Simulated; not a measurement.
# Co3P4Pr2, PBE: a self-consistent calculation at fixed positions

Program: an electronic-structure code (development build), plane waves with its own PAW datasets. The cell is a crystal's, with a point defect. It was generated, and needn't be a real material.

## Input

Lengths are in Å, energies in eV and positions fractional. Keys for the starting density, mixing and convergence are left out.

```yaml
crystal:
  lattice:
    - [-1.922831, 1.919837, 4.963864]
    - [3.951884, 0.041878, 0.026787]
    - [2.006587, 5.831094, -4.958797]
  atoms:
    - { symbol: Co, position: [0.105709, 0.269126, 0.634808] }
    - { symbol: Co, position: [0.60693, 0.252097, 0.120936] }
    - { symbol: Co, position: [0.880758, 0.741939, 0.360031] }
    - { symbol: P, position: [0.061457, 0.322555, 0.303486] }
    - { symbol: P, position: [0.608944, 0.435059, 0.798514] }
    - { symbol: P, position: [0.508119, 0.658947, 0.191192] }
    - { symbol: P, position: [0.934354, 0.601919, 0.673837] }
    - { symbol: Pr, position: [0.047607, 0.927457, 0.018118] }
    - { symbol: Pr, position: [0.497588, 0.908842, 0.500946] }
kpoints:
  mp_grid: { grid: [4, 5, 3], shift: [0.0, 0.5, 0.0] }
magnetization:
  spin_polarized: false
scf:
  occupations: { method: fermi_dirac }
  lower_state_search: "off"
hamiltonian:
  pseudopotentials: { kind: paw }
  xc: pbe
basis:
  ecutwfc: 420
```

## Result

- Free energy: -32276.2149 eV per cell, -3586.2461 eV per atom (its zero depends on the PAW datasets)
- Energy extrapolated to zero smearing: -32275.8002 eV per cell
- Valence electrons: 97
- k-points at the start of the run: 31
- Spin: not polarised

Electrons near each atom are the smooth valence density's integral over a sphere (radii in Å: Co 1.39, P 1.39, Pr 1.40). The spheres may overlap, only waves up to 11 Å⁻¹ are summed, and the values aren't ionic charges.

| Atom | Electrons |
|---|---|
| Co 1 | 16.97 |
| Co 2 | 17.11 |
| Co 3 | 17.40 |
| P 4 | 4.85 |
| P 5 | 4.72 |
| P 6 | 5.37 |
| P 7 | 5.14 |
| Pr 8 | 10.49 |
| Pr 9 | 10.55 |

Long-wave Fourier components of the smooth valence density, as its integral over the cell times exp(-iG·r), in electrons:

| h k l | d, Å | Re | Im |
|---|---|---|---|
| 0 0 1 | 7.219 | -9.82 | -12.7 |
| 1 0 0 | 5.042 | 10.9 | 10.0 |
| 1 0 -1 | 4.976 | -26.8 | -3.58 |
| 0 1 0 | 3.689 | 3.04 | -6.14 |
| 1 -1 -1 | 3.656 | 13.0 | -20.0 |
| 1 0 1 | 3.612 | 5.13 | 11.4 |
| 0 0 2 | 3.610 | 3.05 | -16.3 |
| 1 0 -2 | 3.539 | 4.93 | -12.0 |
| 0 1 1 | 3.503 | 12.8 | -12.6 |
| 1 -1 0 | 3.431 | 7.69 | -10.2 |
| 1 -1 -2 | 3.115 | -13.5 | -10.1 |
| 0 1 -1 | 3.103 | -8.71 | -6.82 |
| 0 1 2 | 2.796 | -21.1 | 3.86 |
| 1 -1 1 | 2.737 | -23.2 | -11.0 |

This state isn't known to be the ground state.
